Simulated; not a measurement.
# Y2F2O2, r2SCAN: a self-consistent calculation at fixed positions

Program: an electronic-structure code (development build), plane waves with its own PAW datasets. The cell is a crystal's, with a point defect. It was generated, and needn't be a real material. It carries a charge of -2 e.

## Input

Lengths are in Å, energies in eV and positions fractional. Keys for the starting density, mixing and convergence are left out.

```yaml
crystal:
  lattice:
    - [3.78825, 0.013729, 0.090821]
    - [-1.882235, 3.250655, -0.037309]
    - [-1.739552, 1.094489, 6.076107]
  atoms:
    - { symbol: "Y", position: [0.242537, 0.747201, 0.718955] }
    - { symbol: "Y", position: [0.756441, 0.237987, 0.276246] }
    - { symbol: F, position: [0.373225, 0.626671, 0.116262] }
    - { symbol: O, position: [0.629605, 0.365755, 0.886478] }
    - { symbol: F, position: [0.110333, 0.873345, 0.354949] }
    - { symbol: O, position: [0.879467, 0.119774, 0.648415] }
kpoints:
  mp_grid: { grid: [6, 6, 3], shift: [0.0, 0.5, 0.5] }
magnetization:
  spin_polarized: false
scf:
  occupations: { method: fermi_dirac }
  lower_state_search: "off"
hamiltonian:
  pseudopotentials: { kind: paw }
  xc: r2scan
total_charge: -2
basis:
  ecutwfc: 500
```

## Result

- Free energy: -10460.7562 eV per cell, -1743.4594 eV per atom (its zero depends on the PAW datasets)
- Energy extrapolated to zero smearing: -10460.7495 eV per cell
- Valence electrons: 50
- k-points at the start of the run: 54
- Spin: not polarised

Electrons near each atom are the smooth valence density's integral over a sphere (radii in Å: Y 1.40, F 0.96, O 0.95). The spheres may overlap, only waves up to 11 Å⁻¹ are summed, and the values aren't ionic charges.

| Atom | Electrons |
|---|---|
| Y 1 | 9.33 |
| Y 2 | 9.42 |
| F 3 | 6.85 |
| O 4 | 5.80 |
| F 5 | 6.92 |
| O 6 | 5.91 |

Long-wave Fourier components of the smooth valence density, as the integral over the cell of the density times exp(-iG·r), in electrons:

| h k l | d, Å | Re | Im |
|---|---|---|---|
| 0 0 1 | 6.113 | -1.50 | -1.30 |
| 1 0 0 | 3.257 | 0.84 | -0.74 |
| 0 1 0 | 3.205 | 0.41 | 1.11 |
| 1 -1 -1 | 3.191 | 1.52 | 1.32 |
| 1 -1 0 | 3.113 | -10.7 | 0.58 |
| 0 1 1 | 3.074 | -9.70 | -0.57 |
| 0 0 2 | 3.057 | -11.5 | -0.18 |
| 1 0 -1 | 3.048 | -10.3 | 0.09 |
| 1 0 1 | 2.727 | -9.42 | -0.02 |
| 0 1 -1 | 2.650 | -9.45 | -0.18 |
| 1 -1 -2 | 2.610 | -9.56 | -0.61 |
| 1 -1 1 | 2.487 | 0.05 | 0.85 |
| 0 1 2 | 2.441 | 0.50 | 1.34 |
| 1 0 -2 | 2.394 | 0.52 | -1.56 |

This state isn't known to be the ground state.
